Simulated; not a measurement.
# CuF6Cs2, PBE +U: a self-consistent calculation at fixed positions

Program: an electronic-structure code (development build), plane waves with its own PAW datasets. The cell is a known structure type with other elements put in, at an estimated volume. It was generated, and needn't be a real material.

## Input

Lengths are in Å, energies in eV and positions fractional. Keys for the starting density, mixing and convergence are left out.

```yaml
crystal:
  lattice:
    - [3.184019, 5.51488, 0.0]
    - [-3.184019, 5.51488, 0.0]
    - [0.0, 0.0, 4.977203]
  atoms:
    - { symbol: Cu, position: [0.0, 0.0, 0.0] }
    - { symbol: F, position: [0.16, 0.68, 0.198] }
    - { symbol: F, position: [0.16, 0.16, 0.198] }
    - { symbol: F, position: [0.68, 0.16, 0.198] }
    - { symbol: F, position: [0.84, 0.32, 0.802] }
    - { symbol: F, position: [0.32, 0.84, 0.802] }
    - { symbol: F, position: [0.84, 0.84, 0.802] }
    - { symbol: Cs, position: [0.3333, 0.3334, 0.692] }
    - { symbol: Cs, position: [0.6667, 0.6666, 0.308] }
kpoints:
  mp_grid: { grid: [3, 3, 4], shift: [0.0, 0.0, 0.0] }
magnetization:
  spin_polarized: true
scf:
  occupations: { method: fermi_dirac }
hamiltonian:
  pseudopotentials: { kind: paw }
  xc: pbe
  hubbard:
    projectors: all-electron-ortho-atomic
    sites:
      - { species: Cu, l: d, u_eff: 1.68 }
      - { species: F, l: p, u_eff: 0.0 }
    v: [{ species: [Cu, F], l: [d, p], v: 0.6, r_cut: 2.426 }]
basis:
  ecutwfc: 420
```

## Result

- Free energy: -22816.8617 eV per cell, -2535.2069 eV per atom (its zero depends on the PAW datasets)
- Energy extrapolated to zero smearing: -22816.7162 eV per cell
- Valence electrons: 79
- k-points at the start of the run: 14
- Spin: collinear
- Total spin moment of the cell: about 1.9 μB

Electrons near each atom are the smooth valence density's integral over a sphere (radii in Å: Cu 1.40, F 0.96, Cs 1.40). The spheres may overlap, only waves up to 11 Å⁻¹ are summed, and the values aren't ionic charges. The spin moments are the program's own, from other spheres that don't overlap.

| Atom | Electrons | Spin moment, μB |
|---|---|---|
| Cu 1 | 18.55 | 0.81 |
| F 2 | 6.58 | 0.17 |
| F 3 | 6.58 | 0.17 |
| F 4 | 6.58 | 0.17 |
| F 5 | 6.58 | 0.17 |
| F 6 | 6.58 | 0.17 |
| F 7 | 6.58 | 0.17 |
| Cs 8 | 6.68 | 0.01 |
| Cs 9 | 6.68 | 0.01 |

Long-wave Fourier components of the smooth valence density, as the integral over the cell of the density times exp(-iG·r), in electrons:

| h k l | d, Å | Re | Im |
|---|---|---|---|
| 0 1 0 | 5.515 | 19.3 | 0.00 |
| 1 0 0 | 5.515 | 19.3 | 0.00 |
| 1 1 0 | 5.515 | 19.3 | 0.00 |
| 0 0 1 | 4.977 | 25.0 | 0.00 |
| 0 1 1 | 3.695 | 17.3 | 0.00 |
| 0 1 -1 | 3.695 | 21.3 | 0.00 |
| 1 0 1 | 3.695 | 17.3 | 0.00 |
| 1 0 -1 | 3.695 | 21.3 | 0.00 |
| 1 1 1 | 3.695 | 21.3 | 0.00 |
| 1 1 -1 | 3.695 | 17.3 | 0.00 |
| 1 2 0 | 3.184 | 10.2 | 0.00 |
| 1 -1 0 | 3.184 | 10.2 | 0.00 |
| 2 1 0 | 3.184 | 10.2 | 0.00 |
| 0 2 0 | 2.757 | -4.24 | 0.00 |

This state isn't known to be the ground state.
